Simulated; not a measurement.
# Sr2Mg2F8, r2SCAN: a self-consistent calculation at fixed positions

Program: an electronic-structure code (development build), plane waves with its own PAW datasets. The cell is a known structure type with other elements put in, at an estimated volume, with no exact symmetry. It was generated, and needn't be a real material.

## Input

Lengths are in Å, energies in eV and positions fractional. Keys for the starting density, mixing and convergence are left out.

```yaml
crystal:
  lattice:
    - [3.87608384, -0.01648932, 0.01325621]
    - [1.96838291, -7.20595523, 0.01045121]
    - [-0.01898342, 0.00297485, -5.55783415]
  atoms:
    - { symbol: Sr, position: [0.329317, 0.321323, 0.95025] }
    - { symbol: Sr, position: [0.710292, 0.674253, 0.465022] }
    - { symbol: Mg, position: [0.875317, 0.18783, 0.394804] }
    - { symbol: Mg, position: [0.093666, 0.8282, 0.895464] }
    - { symbol: F, position: [0.848036, 0.295643, 0.68464] }
    - { symbol: F, position: [0.182436, 0.677899, 0.18034] }
    - { symbol: F, position: [0.065962, 0.923499, 0.571382] }
    - { symbol: F, position: [0.975713, 0.053308, 0.068402] }
    - { symbol: F, position: [0.844646, 0.401875, 0.21104] }
    - { symbol: F, position: [0.212108, 0.592379, 0.725213] }
    - { symbol: F, position: [0.419891, 0.171002, 0.370941] }
    - { symbol: F, position: [0.638685, 0.826532, 0.89744] }
kpoints:
  mp_grid: { grid: [5, 3, 3], shift: [0.5, 0.0, 0.0] }
magnetization:
  spin_polarized: false
scf:
  occupations: { method: fermi_dirac }
  lower_state_search: "off"
hamiltonian:
  pseudopotentials: { kind: paw }
  xc: r2scan
basis:
  ecutwfc: 500
```

## Result

- Free energy: -17465.0230 eV per cell, -1455.4186 eV per atom (its zero depends on the PAW datasets)
- Energy extrapolated to zero smearing: -17465.0230 eV per cell
- Valence electrons: 96
- k-points at the start of the run: 23
- Spin: not polarised

Electrons near each atom are the smooth valence density's integral over a sphere (radii in Å: Sr 1.40, Mg 1.40, F 0.96). The spheres may overlap, only waves up to 11 Å⁻¹ are summed, and the values aren't ionic charges.

| Atom | Electrons |
|---|---|
| Sr 1 | 8.07 |
| Sr 2 | 8.03 |
| Mg 3 | 10.56 |
| Mg 4 | 10.70 |
| F 5 | 6.82 |
| F 6 | 6.79 |
| F 7 | 6.78 |
| F 8 | 6.79 |
| F 9 | 6.82 |
| F 10 | 6.81 |
| F 11 | 6.81 |
| F 12 | 6.82 |

Long-wave Fourier components of the smooth valence density, as its integral over the cell times exp(-iG·r), in electrons:

| h k l | d, Å | Re | Im |
|---|---|---|---|
| 0 1 0 | 7.197 | 3.10 | -0.10 |
| 0 0 1 | 5.558 | 1.43 | 0.10 |
| 0 1 -1 | 4.401 | 12.3 | 7.15 |
| 0 1 1 | 4.397 | -11.2 | 7.96 |
| 1 1 0 | 3.751 | 17.1 | 2.39 |
| 1 0 0 | 3.735 | 20.9 | 0.41 |
| 0 2 0 | 3.599 | -19.4 | 0.56 |
| 1 1 -1 | 3.119 | 5.39 | 7.20 |
| 1 0 -1 | 3.109 | -4.82 | -10.2 |
| 1 1 1 | 3.099 | -6.73 | 10.5 |
| 1 0 1 | 3.091 | 6.51 | -9.07 |
| 1 2 0 | 3.028 | -0.83 | -0.20 |
| 0 2 -1 | 3.022 | 16.8 | 15.0 |
| 0 2 1 | 3.019 | -13.0 | 13.9 |

This state isn't known to be the ground state.
